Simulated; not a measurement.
# LuFe2Pt2, a composed functional: a self-consistent calculation at fixed positions

Program: an electronic-structure code (development build), plane waves with its own PAW datasets. The cell is a known structure type with other elements put in, then strained and with its atoms displaced. It was generated, and needn't be a real material.

## Input

Lengths are in Å, energies in eV and positions fractional. Keys for the starting density, mixing and convergence are left out.

```yaml
crystal:
  lattice:
    - [-0.024307, 3.892391, -0.058919]
    - [3.997256, -0.024307, -0.012547]
    - [2.001346, 2.003877, -4.753145]
  atoms:
    - { symbol: Lu, position: [0.998801, 0.987257, 0.99715] }
    - { symbol: Fe, position: [0.417619, 0.367969, 0.232616], spin: 4.0 }
    - { symbol: Fe, position: [0.640135, 0.617296, 0.746698], spin: 4.0 }
    - { symbol: Pt, position: [0.732895, 0.259385, 0.493758] }
    - { symbol: Pt, position: [0.294104, 0.791718, 0.47712] }
kpoints:
  mp_grid: { grid: [3, 3, 2], shift: [0, 0, 0] }
magnetization:
  spin_polarized: true
scf:
  occupations: { method: fermi_dirac }
hamiltonian:
  pseudopotentials: { kind: paw }
  xc: { preset: r2scan0, exx: 0.258 }
basis:
  ecutwfc: 500
```

## Result

The hybrid ran on the mesh above. Its free energy and density were then corrected to a 5×5×4 mesh, by adding the change that an r2SCAN run showed between the two meshes.

- Free energy: -48772.0524 eV per cell, -9754.4105 eV per atom (its zero depends on the PAW datasets)
- Valence electrons: 93
- k-points at the start of the run: 10
- Spin: collinear
- Total spin moment of the cell: about 6.5 μB

Electrons near each atom are the smooth valence density's integral over a sphere (radii in Å: Lu 1.40, Fe 1.40, Pt 1.40). The spheres may overlap, only waves up to 11 Å⁻¹ are summed, and the values aren't ionic charges. The spin moments are the program's own, from other spheres that don't overlap.

| Atom | Electrons | Spin moment, μB |
|---|---|---|
| Lu 1 | 22.94 | -0.21 |
| Fe 2 | 16.81 | 3.12 |
| Fe 3 | 16.45 | 3.24 |
| Pt 4 | 17.72 | 0.33 |
| Pt 5 | 17.74 | 0.33 |

Long-wave Fourier components of the smooth valence density, as its integral over the cell times exp(-iG·r), in electrons:

| h k l | d, Å | Re | Im |
|---|---|---|---|
| 0 0 1 | 4.716 | -6.65 | -2.21 |
| 0 1 1 | 3.689 | -0.77 | -0.12 |
| 0 1 0 | 3.671 | 3.68 | 0.27 |
| 1 0 1 | 3.635 | 5.61 | 2.51 |
| 1 0 0 | 3.559 | -4.77 | 4.01 |
| 1 -1 0 | 2.806 | 17.4 | -7.70 |
| 1 1 1 | 2.771 | 18.6 | 3.21 |
| 1 0 2 | 2.482 | 27.7 | -0.21 |
| 0 1 2 | 2.479 | 27.6 | 4.03 |
| 0 1 -1 | 2.463 | 25.8 | 1.35 |
| 1 -1 1 | 2.429 | 31.0 | 2.19 |
| 1 1 2 | 2.417 | 31.5 | 0.76 |
| 1 0 -1 | 2.410 | 30.4 | -3.80 |
| 1 -1 -1 | 2.393 | 33.8 | -2.31 |

This state isn't known to be the ground state.
